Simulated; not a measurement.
# Au3I4, r2SCAN: a self-consistent calculation at fixed positions

Program: an electronic-structure code (development build), plane waves with its own PAW datasets. The cell is a crystal's, with a point defect. It was generated, and needn't be a real material.

## Input

Lengths are in Å, energies in eV and positions fractional. Keys for the starting density, mixing and convergence are left out.

```yaml
crystal:
  lattice:
    - [4.423422, 0.000424, 0.093247]
    - [0.000424, 4.318675, 0.044075]
    - [0.294317, 0.139116, 13.167639]
  atoms:
    - { symbol: Au, position: [0.466653, 0.001779, 0.491367] }
    - { symbol: Au, position: [0.509737, 0.500755, 0.997112] }
    - { symbol: Au, position: [0.996592, 0.465663, 0.49663] }
    - { symbol: I, position: [0.273072, 0.252162, 0.14307] }
    - { symbol: I, position: [0.26529, 0.249857, 0.649535] }
    - { symbol: I, position: [0.731348, 0.716606, 0.340154] }
    - { symbol: I, position: [0.735381, 0.761901, 0.840364] }
kpoints:
  mp_grid: { grid: [4, 4, 2], shift: [0.5, 0.5, 0.0] }
magnetization:
  spin_polarized: false
scf:
  occupations: { method: fermi_dirac, width: 0.051 }
  lower_state_search: "off"
hamiltonian:
  pseudopotentials: { kind: paw }
  xc: r2scan
basis:
  ecutwfc: 500
```

## Result

- Free energy: -69602.1096 eV per cell, -9943.1585 eV per atom (its zero depends on the PAW datasets)
- Energy extrapolated to zero smearing: -69602.0736 eV per cell
- Valence electrons: 125
- k-points at the start of the run: 16
- Spin: not polarised

Electrons near each atom are the smooth valence density's integral over a sphere (radii in Å: Au 1.40, I 1.40). The spheres may overlap, only waves up to 11 Å⁻¹ are summed, and the values aren't ionic charges.

| Atom | Electrons |
|---|---|
| Au 1 | 17.91 |
| Au 2 | 17.97 |
| Au 3 | 17.86 |
| I 4 | 15.16 |
| I 5 | 15.19 |
| I 6 | 15.12 |
| I 7 | 15.10 |

Long-wave Fourier components of the smooth valence density, as its integral over the cell times exp(-iG·r), in electrons:

| h k l | d, Å | Re | Im |
|---|---|---|---|
| 0 0 1 | 13.156 | -17.8 | -0.66 |
| 0 0 2 | 6.578 | 30.4 | 1.48 |
| 1 0 0 | 4.420 | -20.5 | -1.83 |
| 0 0 3 | 4.386 | -14.2 | -3.97 |
| 0 1 0 | 4.318 | -16.4 | -3.57 |
| 1 0 1 | 4.246 | -15.2 | 4.24 |
| 1 0 -1 | 4.136 | -15.2 | 2.35 |
| 0 1 1 | 4.128 | -13.1 | 5.47 |
| 0 1 -1 | 4.078 | -12.9 | 0.68 |
| 1 0 2 | 3.745 | -55.3 | -6.34 |
| 0 1 2 | 3.645 | -55.7 | -7.43 |
| 1 0 -2 | 3.597 | 31.4 | -4.53 |
| 0 1 -2 | 3.576 | 30.3 | -5.69 |
| 0 0 4 | 3.289 | 4.82 | -0.94 |

This state isn't known to be the ground state.
